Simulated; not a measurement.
# Th2Br8, PBE with spin-orbit coupling: a self-consistent calculation at fixed positions

Program: an electronic-structure code (development build), plane waves with its own PAW datasets. The cell matches entry 4031208 of the Crystallography Open Database, at 1.035 times its volume per atom.

## Input

Lengths are in Å, energies in eV and positions fractional. Keys for the starting density, mixing and convergence are left out.

```yaml
crystal:
  lattice:
    - [-4.517555, 4.517555, 4.027913]
    - [4.517555, -4.517555, 4.027913]
    - [4.517555, 4.517555, -4.027913]
  atoms:
    - { symbol: Th, position: [0.125, 0.875, 0.25] }
    - { symbol: Th, position: [0.875, 0.125, 0.75] }
    - { symbol: Br, position: [0.357, 0.796, 0.561] }
    - { symbol: Br, position: [0.796, 0.735, 0.439] }
    - { symbol: Br, position: [0.735, 0.796, 0.939] }
    - { symbol: Br, position: [0.796, 0.357, 0.061] }
    - { symbol: Br, position: [0.643, 0.204, 0.439] }
    - { symbol: Br, position: [0.204, 0.643, 0.939] }
    - { symbol: Br, position: [0.265, 0.204, 0.061] }
    - { symbol: Br, position: [0.204, 0.265, 0.561] }
kpoints:
  mp_grid: { grid: [3, 3, 3], shift: [0.0, 0.0, 0.0] }
magnetization:
  noncollinear: true
  spin_orbit: true
scf:
  occupations: { method: fermi_dirac }
hamiltonian:
  pseudopotentials: { kind: paw_fr }
  xc: pbe
basis:
  ecutwfc: 420
```

## Result

- Free energy: -48899.5324 eV per cell, -4889.9532 eV per atom (its zero depends on the PAW datasets)
- Energy extrapolated to zero smearing: -48899.5324 eV per cell
- Valence electrons: 80
- k-points at the start of the run: 27 (the crystal's symmetry wasn't imposed)
- Spin: spinor wavefunctions, with every site's spin moment under 0.01 μB

Electrons near each atom are the smooth valence density's integral over a sphere (radii in Å: Th 1.40, Br 1.40). The spheres may overlap, only waves up to 11 Å⁻¹ are summed, and the values aren't ionic charges.

| Atom | Electrons |
|---|---|
| Th 1 | 8.40 |
| Th 2 | 8.40 |
| Br 3 | 6.10 |
| Br 4 | 6.10 |
| Br 5 | 6.10 |
| Br 6 | 6.10 |
| Br 7 | 6.10 |
| Br 8 | 6.10 |
| Br 9 | 6.10 |
| Br 10 | 6.10 |

Long-wave Fourier components of the smooth valence density, as its integral over the cell times exp(-iG·r), in electrons:

| h k l | d, Å | Re | Im |
|---|---|---|---|
| 0 1 0 | 6.013 | 10.4 | 0.00 |
| 0 1 -1 | 6.013 | -10.4 | 0.00 |
| 1 0 0 | 6.013 | 10.4 | 0.00 |
| 1 0 -1 | 6.013 | 10.4 | 0.00 |
| 1 -1 1 | 4.518 | -18.6 | 0.00 |
| 1 -1 -1 | 4.518 | 18.6 | 0.00 |
| 0 1 1 | 3.612 | -1.29 | 0.00 |
| 0 1 -2 | 3.612 | 1.29 | 0.00 |
| 1 0 1 | 3.612 | 1.29 | 0.00 |
| 1 0 -2 | 3.612 | 1.29 | 0.00 |
| 1 -2 0 | 3.612 | 1.29 | 0.00 |
| 1 -2 1 | 3.612 | 1.29 | 0.00 |
| 2 -1 0 | 3.612 | 1.29 | 0.00 |
| 2 -1 -1 | 3.612 | -1.29 | 0.00 |

This state isn't known to be the ground state.
